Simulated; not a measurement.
# O2LaTmBr2, r2SCAN +U: a self-consistent calculation at fixed positions

Program: an electronic-structure code (development build), plane waves with its own PAW datasets. The cell is a crystal's, with a point defect. It was generated, and needn't be a real material.

## Input

Lengths are in Å, energies in eV and positions fractional. Keys for the starting density, mixing and convergence are left out.

```yaml
crystal:
  lattice:
    - [4.01652, 0.007396, -0.023892]
    - [0.007396, 4.195, -0.023529]
    - [-0.042464, -0.041818, 7.320426]
  atoms:
    - { symbol: O, position: [0.986699, 0.979528, 0.003425] }
    - { symbol: O, position: [0.523574, 0.508711, 0.988338] }
    - { symbol: La, position: [0.48496, 0.015218, 0.162266] }
    - { symbol: Tm, position: [0.011526, 0.473318, 0.833976] }
    - { symbol: Br, position: [0.550315, 0.982661, 0.634956] }
    - { symbol: Br, position: [0.018615, 0.518762, 0.367891] }
kpoints:
  mp_grid: { grid: [5, 4, 3], shift: [0.5, 0.0, 0.0] }
magnetization:
  spin_polarized: true
scf:
  occupations: { method: fermi_dirac }
hamiltonian:
  pseudopotentials: { kind: paw }
  xc: r2scan
  hubbard:
    projectors: all-electron-ortho-atomic
    sites:
      - { species: Tm, l: f, u_eff: 4.53 }
      - { species: O, l: p, u_eff: 0.0 }
    v: [{ species: [Tm, O], l: [f, p], v: 0.44, r_cut: 2.733 }]
total_charge: -1
basis:
  ecutwfc: 500
```

## Result

- Free energy: -25912.5173 eV per cell, -4318.7529 eV per atom (its zero depends on the PAW datasets)
- Energy extrapolated to zero smearing: -25912.5094 eV per cell
- Valence electrons: 61
- k-points at the start of the run: 31
- Spin: collinear
- Total spin moment of the cell: about -1.0 μB

Electrons near each atom are the smooth valence density's integral over a sphere (radii in Å: O 0.95, La 1.40, Tm 1.40, Br 1.40). The spheres may overlap, only waves up to 11 Å⁻¹ are summed, and the values aren't ionic charges. The spin moments are the program's own, from other spheres that don't overlap.

| Atom | Electrons | Spin moment, μB |
|---|---|---|
| O 1 | 5.74 | 0.00 |
| O 2 | 5.73 | 0.00 |
| La 3 | 8.32 | 0.00 |
| Tm 4 | 21.07 | -1.03 |
| Br 5 | 6.23 | 0.00 |
| Br 6 | 6.24 | 0.00 |

Long-wave Fourier components of the smooth valence density, as its integral over the cell times exp(-iG·r), in electrons:

| h k l | d, Å | Re | Im |
|---|---|---|---|
| 0 0 1 | 7.320 | 19.0 | 11.1 |
| 0 1 0 | 4.195 | -12.1 | -1.69 |
| 1 0 0 | 4.016 | 12.4 | 0.19 |
| 0 0 2 | 3.660 | -1.69 | 11.0 |
| 0 1 -1 | 3.657 | -8.06 | 12.8 |
| 0 1 1 | 3.622 | -3.83 | -15.5 |
| 1 0 -1 | 3.539 | 6.52 | -13.5 |
| 1 0 1 | 3.504 | 5.34 | 13.1 |
| 1 1 0 | 2.906 | -15.9 | -0.24 |
| 1 -1 0 | 2.896 | -15.1 | 3.50 |
| 0 1 -2 | 2.773 | 3.89 | 24.1 |
| 0 1 2 | 2.743 | 7.63 | -19.6 |
| 1 0 -2 | 2.721 | -7.39 | -18.3 |
| 1 1 -1 | 2.716 | 0.84 | 8.51 |

This state isn't known to be the ground state. An open f shell has many self-consistent states, and a run often ends in a higher one.
